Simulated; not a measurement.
# Nd3Mg3Tl3, PBE: a self-consistent calculation at fixed positions

Program: an electronic-structure code (development build), plane waves with its own PAW datasets. The cell is a known structure type with other elements put in, at an estimated volume. It was generated, and needn't be a real material.

## Input

Lengths are in Å, energies in eV and positions fractional. Keys for the starting density, mixing and convergence are left out.

```yaml
crystal:
  lattice:
    - [7.743993, 0.0, 0.0]
    - [-3.871996, 6.706498, 0.0]
    - [0.0, 0.0, 4.736195]
  atoms:
    - { symbol: Nd, position: [0.42374, 0.0, 0.0] }
    - { symbol: Nd, position: [0.57626, 0.57626, 0.0] }
    - { symbol: Nd, position: [0.0, 0.42374, 0.0] }
    - { symbol: Mg, position: [0.7552, 0.0, 0.5] }
    - { symbol: Mg, position: [0.2448, 0.2448, 0.5] }
    - { symbol: Mg, position: [0.0, 0.7552, 0.5] }
    - { symbol: Tl, position: [0.0, 0.0, 0.0] }
    - { symbol: Tl, position: [0.6667, 0.3333, 0.5] }
    - { symbol: Tl, position: [0.3333, 0.6667, 0.5] }
kpoints:
  mp_grid: { grid: [3, 3, 4], shift: [0.0, 0.0, 0.0] }
magnetization:
  spin_polarized: false
scf:
  occupations: { method: fermi_dirac }
  lower_state_search: "off"
hamiltonian:
  pseudopotentials: { kind: paw }
  xc: pbe
basis:
  ecutwfc: 420
```

## Result

- Free energy: -62094.6335 eV per cell, -6899.4037 eV per atom (its zero depends on the PAW datasets)
- Energy extrapolated to zero smearing: -62093.6099 eV per cell
- Valence electrons: 111
- k-points at the start of the run: 12
- Spin: not polarised

Electrons near each atom are the smooth valence density's integral over a sphere (radii in Å: Nd 1.40, Mg 1.40, Tl 1.40). The spheres may overlap, only waves up to 11 Å⁻¹ are summed, and the values aren't ionic charges.

| Atom | Electrons |
|---|---|
| Nd 1 | 11.49 |
| Nd 2 | 11.49 |
| Nd 3 | 11.49 |
| Mg 4 | 8.90 |
| Mg 5 | 8.90 |
| Mg 6 | 8.90 |
| Tl 7 | 11.44 |
| Tl 8 | 11.47 |
| Tl 9 | 11.47 |

Long-wave Fourier components of the smooth valence density, as its integral over the cell times exp(-iG·r), in electrons:

| h k l | d, Å | Re | Im |
|---|---|---|---|
| 0 1 0 | 6.707 | 0.60 | 0.00 |
| 1 0 0 | 6.707 | 0.60 | 0.00 |
| 1 -1 0 | 6.707 | 0.58 | 0.00 |
| 0 0 1 | 4.736 | -5.43 | 0.00 |
| 1 1 0 | 3.872 | 8.78 | 0.37 |
| 1 -2 0 | 3.872 | 8.78 | 0.37 |
| 2 -1 0 | 3.872 | 8.78 | -0.37 |
| 0 1 1 | 3.869 | 2.51 | 0.00 |
| 0 1 -1 | 3.869 | 2.51 | 0.00 |
| 1 0 1 | 3.869 | 2.51 | 0.00 |
| 1 0 -1 | 3.869 | 2.51 | 0.00 |
| 1 -1 1 | 3.869 | 2.52 | 0.00 |
| 1 -1 -1 | 3.869 | 2.52 | 0.00 |
| 0 2 0 | 3.353 | 8.45 | 0.00 |

This state isn't known to be the ground state.
